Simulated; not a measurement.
# BaBr2, a composed functional: a self-consistent calculation at fixed positions

Program: an electronic-structure code (development build), plane waves with its own PAW datasets. The cell is a known structure type with other elements put in, then strained and with its atoms displaced. It was generated, and needn't be a real material.

## Input

Lengths are in Å, energies in eV and positions fractional. Keys for the starting density, mixing and convergence are left out.

```yaml
crystal:
  lattice:
    - [-0.049848, 3.751937, 3.677556]
    - [3.829603, -0.089829, 3.717536]
    - [3.843175, 3.805489, -0.1034]
  atoms:
    - { symbol: Ba, position: [0.999977, 0.008262, 0.950468] }
    - { symbol: Br, position: [0.20044, 0.297912, 0.199905] }
    - { symbol: Br, position: [0.769118, 0.792399, 0.737935] }
kpoints:
  mp_grid: { grid: [4, 4, 4], shift: [0.5, 0.0, 0.5] }
magnetization:
  spin_polarized: false
scf:
  occupations: { method: fermi_dirac, width: 0.0318 }
  lower_state_search: "off"
hamiltonian:
  pseudopotentials: { kind: paw }
  xc: { exchange: { rpbe: 0.5, b88: 0.5 }, correlation: pbe }
basis:
  ecutwfc: 420
```

## Result

- Free energy: -11556.9114 eV per cell, -3852.3038 eV per atom (its zero depends on the PAW datasets)
- Energy extrapolated to zero smearing: -11556.9114 eV per cell
- Valence electrons: 24
- k-points at the start of the run: 32
- Spin: not polarised

Electrons near each atom are the smooth valence density's integral over a sphere (radii in Å: Ba 1.40, Br 1.40). The spheres may overlap, only waves up to 11 Å⁻¹ are summed, and the values aren't ionic charges.

| Atom | Electrons |
|---|---|
| Ba 1 | 7.37 |
| Br 2 | 6.15 |
| Br 3 | 6.18 |

Long-wave Fourier components of the smooth valence density, as its integral over the cell times exp(-iG·r), in electrons:

| h k l | d, Å | Re | Im |
|---|---|---|---|
| 0 0 1 | 4.467 | 6.66 | 1.99 |
| 0 1 0 | 4.444 | 5.59 | -0.27 |
| 1 0 0 | 4.381 | 7.72 | 0.19 |
| 1 1 1 | 4.305 | 2.44 | 1.40 |
| 0 1 1 | 3.861 | -3.56 | 2.05 |
| 1 0 1 | 3.821 | -2.88 | -0.76 |
| 1 1 0 | 3.747 | -3.05 | 1.26 |
| 1 -1 0 | 2.729 | 7.18 | 1.87 |
| 0 1 -1 | 2.728 | 6.87 | -3.20 |
| 1 0 -1 | 2.712 | 7.36 | -1.34 |
| 1 1 2 | 2.703 | 6.45 | 2.33 |
| 1 2 1 | 2.666 | 6.73 | -0.64 |
| 2 1 1 | 2.626 | 6.21 | 1.03 |
| 0 1 2 | 2.333 | 0.91 | 0.94 |

This state isn't known to be the ground state.
